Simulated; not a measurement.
# I6PdRb2, a composed functional: a self-consistent calculation at fixed positions

Program: an electronic-structure code (development build), plane waves with its own PAW datasets. The cell is strained, with displaced atoms. It was generated, and needn't be a real material.

## Input

Lengths are in Å, energies in eV and positions fractional. Keys for the starting density, mixing and convergence are left out.

```yaml
crystal:
  lattice:
    - [0.039213, 5.584893, 5.578692]
    - [5.589249, 0.008658, 5.609247]
    - [5.642648, 5.668847, -0.04474]
  atoms:
    - { symbol: I, position: [0.71511, 0.248814, 0.281418] }
    - { symbol: I, position: [0.247951, 0.770277, 0.193403] }
    - { symbol: I, position: [0.202723, 0.682296, 0.808675] }
    - { symbol: I, position: [0.695644, 0.283612, 0.8356] }
    - { symbol: I, position: [0.312363, 0.201275, 0.763008] }
    - { symbol: I, position: [0.75465, 0.784688, 0.231575] }
    - { symbol: Pd, position: [0.002946, 0.966995, 0.025406] }
    - { symbol: Rb, position: [0.174885, 0.293686, 0.237734] }
    - { symbol: Rb, position: [0.695508, 0.726503, 0.757905] }
kpoints:
  mp_grid: { grid: [2, 2, 2], shift: [0, 0, 0] }
magnetization:
  spin_polarized: false
scf:
  occupations: { method: fermi_dirac }
hamiltonian:
  pseudopotentials: { kind: paw }
  xc:
    exchange: pbe
    correlation: pbe
    exx: { coeff: 0.111, omega: 0.153 }
basis:
  ecutwfc: 420
```

## Result

The hybrid ran on the mesh above. Its free energy and density were then corrected to a 3×3×3 mesh, by adding the change that a PBE run showed between the two meshes.

- Free energy: -58605.3618 eV per cell, -6511.7069 eV per atom (its zero depends on the PAW datasets)
- Valence electrons: 138
- k-points at the start of the run: 8
- Spin: not polarised

Electrons near each atom are the smooth valence density's integral over a sphere (radii in Å: I 1.40, Pd 1.40, Rb 1.40). The spheres may overlap, only waves up to 11 Å⁻¹ are summed, and the values aren't ionic charges.

| Atom | Electrons |
|---|---|
| I 1 | 15.04 |
| I 2 | 15.25 |
| I 3 | 15.06 |
| I 4 | 15.10 |
| I 5 | 15.05 |
| I 6 | 15.18 |
| Pd 7 | 17.44 |
| Rb 8 | 7.46 |
| Rb 9 | 7.47 |

Long-wave Fourier components of the smooth valence density, as its integral over the cell times exp(-iG·r), in electrons:

| h k l | d, Å | Re | Im |
|---|---|---|---|
| 0 0 1 | 6.550 | 35.3 | -4.39 |
| 1 1 1 | 6.481 | 21.5 | -0.76 |
| 0 1 0 | 6.467 | 13.2 | 2.66 |
| 1 0 0 | 6.421 | 8.02 | 0.69 |
| 1 0 1 | 5.622 | 31.2 | -16.8 |
| 1 1 0 | 5.616 | 27.6 | 16.1 |
| 0 1 1 | 5.596 | 26.4 | -1.47 |
| 0 1 -1 | 4.000 | -1.71 | 16.6 |
| 1 1 2 | 3.999 | 6.17 | 4.38 |
| 1 0 -1 | 3.969 | -1.81 | 4.47 |
| 1 2 1 | 3.959 | 0.69 | -6.09 |
| 2 1 1 | 3.947 | -3.65 | 24.5 |
| 1 -1 0 | 3.934 | -2.81 | -13.1 |
| 1 0 2 | 3.417 | 6.16 | -7.30 |

This state isn't known to be the ground state.
